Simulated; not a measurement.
# Pd2F4, a composed functional: a self-consistent calculation at fixed positions

Program: an electronic-structure code (development build), plane waves with its own PAW datasets. The cell is a known structure type with other elements put in, then strained and with its atoms displaced. It was generated, and needn't be a real material.

## Input

Lengths are in Å, energies in eV and positions fractional. Keys for the starting density, mixing and convergence are left out.

```yaml
crystal:
  lattice:
    - [4.882022, -0.018169, -0.062977]
    - [-0.018169, 4.93519, -0.005003]
    - [-0.042678, -0.00339, 3.28914]
  atoms:
    - { symbol: Pd, position: [0.007258, 0.005771, 0.987953] }
    - { symbol: Pd, position: [0.505827, 0.545767, 0.512467] }
    - { symbol: F, position: [0.308389, 0.270641, 0.023057] }
    - { symbol: F, position: [0.195884, 0.806691, 0.57784] }
    - { symbol: F, position: [0.68939, 0.675596, 0.977488] }
    - { symbol: F, position: [0.836625, 0.194254, 0.57465] }
kpoints:
  mp_grid: { grid: [4, 4, 6], shift: [0.5, 0.5, 0.5] }
magnetization:
  spin_polarized: false
scf:
  occupations: { method: fermi_dirac }
  lower_state_search: "off"
hamiltonian:
  pseudopotentials: { kind: paw }
  xc: { exchange: { rpbe: 0.74, rpw86: 0.26 }, correlation: lyp }
basis:
  ecutwfc: 420
```

## Result

- Free energy: -17219.5062 eV per cell, -2869.9177 eV per atom (its zero depends on the PAW datasets)
- Energy extrapolated to zero smearing: -17219.4447 eV per cell
- Valence electrons: 64
- k-points at the start of the run: 48
- Spin: not polarised

Electrons near each atom are the smooth valence density's integral over a sphere (radii in Å: Pd 1.40, F 0.96). The spheres may overlap, only waves up to 11 Å⁻¹ are summed, and the values aren't ionic charges.

| Atom | Electrons |
|---|---|
| Pd 1 | 17.62 |
| Pd 2 | 17.37 |
| F 3 | 6.69 |
| F 4 | 6.76 |
| F 5 | 6.77 |
| F 6 | 6.75 |

Long-wave Fourier components of the smooth valence density, as the integral over the cell of the density times exp(-iG·r), in electrons:

| h k l | d, Å | Re | Im |
|---|---|---|---|
| 0 1 0 | 4.935 | 1.28 | 2.98 |
| 1 0 0 | 4.881 | 0.71 | -0.74 |
| 1 -1 0 | 3.483 | 28.4 | 1.99 |
| 1 1 0 | 3.457 | 27.1 | -7.84 |
| 0 0 1 | 3.288 | 1.09 | 7.11 |
| 1 0 -1 | 2.760 | 14.9 | -2.54 |
| 0 1 -1 | 2.739 | 16.5 | -5.27 |
| 0 1 1 | 2.734 | 13.2 | -2.49 |
| 1 0 1 | 2.695 | 12.6 | 1.41 |
| 0 2 0 | 2.467 | 3.02 | -8.57 |
| 2 0 0 | 2.440 | 6.29 | -0.45 |
| 1 -1 -1 | 2.412 | 15.8 | -2.94 |
| 1 1 -1 | 2.407 | -16.6 | -4.03 |
| 1 -1 1 | 2.371 | 14.6 | -6.13 |

This state isn't known to be the ground state.
